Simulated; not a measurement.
# Si4Hf2, r2SCAN: a self-consistent calculation at fixed positions

Program: an electronic-structure code (development build), plane waves with its own PAW datasets. The cell is strained, with displaced atoms. It was generated, and needn't be a real material.

## Input

Lengths are in Å, energies in eV and positions fractional. Keys for the starting density, mixing and convergence are left out.

```yaml
crystal:
  lattice:
    - [3.731269, 0.007572, -0.025411]
    - [1.850612, -7.274336, -0.089999]
    - [0.025196, -0.038631, -3.712744]
  atoms:
    - { symbol: Si, position: [0.44947, 0.111645, 0.761897] }
    - { symbol: Si, position: [0.559651, 0.875259, 0.24376] }
    - { symbol: Hf, position: [0.062421, 0.799868, 0.751692] }
    - { symbol: Hf, position: [0.901741, 0.218727, 0.272886] }
    - { symbol: Si, position: [0.729245, 0.501785, 0.777302] }
    - { symbol: Si, position: [0.270968, 0.502821, 0.260618] }
kpoints:
  mp_grid: { grid: [5, 3, 5], shift: [0.5, 0.5, 0.0] }
magnetization:
  spin_polarized: false
scf:
  occupations: { method: gaussian, width: 0.1726 }
  lower_state_search: "off"
hamiltonian:
  pseudopotentials: { kind: paw }
  xc: r2scan
basis:
  ecutwfc: 500
```

## Result

- Free energy: -34025.3854 eV per cell, -5670.8976 eV per atom (its zero depends on the PAW datasets)
- Energy extrapolated to zero smearing: -34025.3754 eV per cell
- Valence electrons: 68
- k-points at the start of the run: 38
- Spin: not polarised

Electrons near each atom are the smooth valence density's integral over a sphere (radii in Å: Si 1.40, Hf 1.40). The spheres may overlap, only waves up to 11 Å⁻¹ are summed, and the values aren't ionic charges.

| Atom | Electrons |
|---|---|
| Si 1 | 3.57 |
| Si 2 | 3.58 |
| Hf 3 | 24.15 |
| Hf 4 | 24.10 |
| Si 5 | 3.45 |
| Si 6 | 3.45 |

Long-wave Fourier components of the smooth valence density, as the integral over the cell of the density times exp(-iG·r), in electrons:

| h k l | d, Å | Re | Im |
|---|---|---|---|
| 0 1 0 | 7.277 | 10.3 | -0.42 |
| 0 0 1 | 3.712 | -2.23 | 0.19 |
| 0 2 0 | 3.638 | -30.2 | 3.92 |
| 1 0 0 | 3.618 | 30.2 | 3.93 |
| 1 1 0 | 3.610 | 24.0 | 1.44 |
| 0 1 1 | 3.335 | -34.3 | 5.03 |
| 0 1 -1 | 3.279 | 33.0 | 0.52 |
| 1 -1 0 | 2.964 | -9.09 | -1.41 |
| 1 2 0 | 2.951 | -19.4 | 0.06 |
| 0 2 1 | 2.626 | -11.8 | 2.70 |
| 1 1 1 | 2.612 | -23.5 | 0.37 |
| 1 0 1 | 2.601 | 12.4 | 0.61 |
| 1 0 -1 | 2.580 | -15.8 | -3.02 |
| 0 2 -1 | 2.571 | 15.7 | -0.76 |

This state isn't known to be the ground state.
